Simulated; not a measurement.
# Ba3In2Br2O5, PBE: a self-consistent calculation at fixed positions

Program: an electronic-structure code (development build), plane waves with its own PAW datasets. The cell is strained, with displaced atoms. It was generated, and needn't be a real material.

## Input

Lengths are in Å, energies in eV and positions fractional. Keys for the starting density, mixing and convergence are left out.

```yaml
crystal:
  lattice:
    - [-0.01725, 4.215207, -0.005882]
    - [4.244633, -0.01725, -0.016538]
    - [2.163941, 2.11685, -13.038541]
  atoms:
    - { symbol: Ba, position: [0.495961, 0.494901, 0.99926] }
    - { symbol: Ba, position: [0.339057, 0.35011, 0.312396] }
    - { symbol: Ba, position: [0.647063, 0.654538, 0.688257] }
    - { symbol: In, position: [0.077529, 0.081399, 0.844286] }
    - { symbol: In, position: [0.924707, 0.921097, 0.156339] }
    - { symbol: Br, position: [0.201358, 0.204125, 0.589819] }
    - { symbol: Br, position: [0.788787, 0.794366, 0.410967] }
    - { symbol: O, position: [0.597741, 0.091102, 0.821621] }
    - { symbol: O, position: [0.08827, 0.586107, 0.821114] }
    - { symbol: O, position: [0.416127, 0.906103, 0.178768] }
    - { symbol: O, position: [0.90664, 0.411298, 0.179946] }
    - { symbol: O, position: [0.0032, 0.998938, 0.000764] }
kpoints:
  mp_grid: { grid: [4, 4, 2], shift: [0.0, 0.5, 0.0] }
magnetization:
  spin_polarized: false
scf:
  occupations: { method: methfessel_paxton, width: 0.2001 }
  lower_state_search: "off"
hamiltonian:
  pseudopotentials: { kind: paw }
  xc: pbe
basis:
  ecutwfc: 420
```

## Result

- Free energy: -37460.6248 eV per cell, -3121.7187 eV per atom (its zero depends on the PAW datasets)
- Energy extrapolated to zero smearing: -37460.6248 eV per cell
- Valence electrons: 100
- k-points at the start of the run: 16
- Spin: not polarised

Electrons near each atom are the smooth valence density's integral over a sphere (radii in Å: Ba 1.40, In 1.40, Br 1.40, O 0.95). The spheres may overlap, only waves up to 11 Å⁻¹ are summed, and the values aren't ionic charges.

| Atom | Electrons |
|---|---|
| Ba 1 | 7.33 |
| Ba 2 | 7.41 |
| Ba 3 | 7.41 |
| In 4 | 11.77 |
| In 5 | 11.77 |
| Br 6 | 6.15 |
| Br 7 | 6.15 |
| O 8 | 5.66 |
| O 9 | 5.65 |
| O 10 | 5.66 |
| O 11 | 5.65 |
| O 12 | 5.71 |

Long-wave Fourier components of the smooth valence density, as its integral over the cell times exp(-iG·r), in electrons:

| h k l | d, Å | Re | Im |
|---|---|---|---|
| 0 0 1 | 13.027 | 21.0 | 0.00 |
| 0 0 2 | 6.513 | -15.5 | 0.13 |
| 0 0 3 | 4.342 | -17.2 | 0.18 |
| 0 1 1 | 4.194 | 13.3 | -0.23 |
| 0 1 0 | 4.184 | 12.3 | -0.16 |
| 1 0 1 | 4.163 | 12.8 | -0.10 |
| 1 0 0 | 4.159 | 12.7 | -0.02 |
| 0 1 2 | 3.825 | 6.35 | -0.43 |
| 0 1 -1 | 3.802 | 5.03 | -0.25 |
| 1 0 2 | 3.796 | 5.30 | -0.18 |
| 1 0 -1 | 3.788 | 5.72 | -0.04 |
| 0 1 3 | 3.304 | -6.30 | -0.10 |
| 1 0 3 | 3.282 | -6.63 | -0.55 |
| 0 1 -2 | 3.278 | -6.38 | 0.15 |

This state isn't known to be the ground state.
